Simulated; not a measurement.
# Si2Ni2Ce, r2SCAN with spin-orbit coupling: a self-consistent calculation at fixed positions

Program: an electronic-structure code (development build), plane waves with its own PAW datasets. The cell matches entry 1540265 of the Crystallography Open Database, at 1.006 times its volume per atom.

## Input

Lengths are in Å, energies in eV and positions fractional. Keys for the starting density, mixing and convergence are left out.

```yaml
crystal:
  lattice:
    - [0.0, 4.042872, 0.0]
    - [4.042872, 0.0, 0.0]
    - [2.021436, 2.021436, -4.799345]
  atoms:
    - { symbol: Si, position: [0.371, 0.371, 0.258] }
    - { symbol: Si, position: [0.629, 0.629, 0.742] }
    - { symbol: Ni, position: [0.75, 0.25, 0.5], spin: 2, spin_axis: [0.36186, 0.36186, -0.85914] }
    - { symbol: Ni, position: [0.25, 0.75, 0.5], spin: 2, spin_axis: [0.36186, 0.36186, -0.85914] }
    - { symbol: Ce, position: [0.0, 0.0, 0.0], spin: 1, spin_axis: [0.36186, 0.36186, -0.85914] }
kpoints:
  mp_grid: { grid: [5, 5, 4], shift: [0.0, 0.0, 0.0] }
magnetization:
  noncollinear: true
  spin_orbit: true
scf:
  occupations: { method: fermi_dirac }
hamiltonian:
  pseudopotentials: { kind: paw_fr }
  xc: r2scan
basis:
  ecutwfc: 500
```

## Result

- Free energy: -19544.4620 eV per cell, -3908.8924 eV per atom (its zero depends on the PAW datasets)
- Energy extrapolated to zero smearing: -19544.3738 eV per cell
- Valence electrons: 56
- k-points at the start of the run: 33
- Spin: spinor wavefunctions
- Total spin moment of the cell: about (0.2, 0.2, -0.4) μB

Electrons near each atom are the smooth valence density's integral over a sphere (radii in Å: Si 1.40, Ni 1.38, Ce 1.40). The spheres may overlap, only waves up to 11 Å⁻¹ are summed, and the values aren't ionic charges. The spin moments are the program's own, under a smooth weight round each atom that overlaps its neighbours', so an atom can show some of a neighbour's spin and they needn't add up to the total.

| Atom | Electrons | Spin moment (x, y, z), μB |
|---|---|---|
| Si 1 | 3.67 | 0.00, 0.00, 0.00 |
| Si 2 | 3.67 | 0.00, 0.00, 0.00 |
| Ni 3 | 17.94 | -0.01, -0.01, 0.02 |
| Ni 4 | 17.94 | -0.01, -0.01, 0.02 |
| Ce 5 | 9.31 | 0.16, 0.16, -0.38 |

Long-wave Fourier components of the smooth valence density, as its integral over the cell times exp(-iG·r), in electrons:

| h k l | d, Å | Re | Im |
|---|---|---|---|
| 0 0 1 | 4.799 | -24.3 | 0.00 |
| 0 1 0 | 3.726 | 3.74 | 0.00 |
| 0 1 1 | 3.726 | 3.74 | 0.00 |
| 1 0 0 | 3.726 | 3.74 | 0.00 |
| 1 0 1 | 3.726 | 3.74 | 0.00 |
| 1 1 1 | 2.859 | -20.8 | 0.00 |
| 1 -1 0 | 2.859 | -20.8 | 0.00 |
| 0 1 2 | 2.509 | 3.94 | 0.00 |
| 0 1 -1 | 2.509 | 3.94 | 0.00 |
| 1 0 2 | 2.509 | 3.94 | 0.00 |
| 1 0 -1 | 2.509 | 3.94 | 0.00 |
| 1 1 0 | 2.456 | 27.3 | 0.00 |
| 1 1 2 | 2.456 | 27.3 | 0.00 |
| 1 -1 1 | 2.456 | 27.3 | 0.00 |

This state isn't known to be the ground state. An open f shell has many self-consistent states, and a run often ends in a higher one.
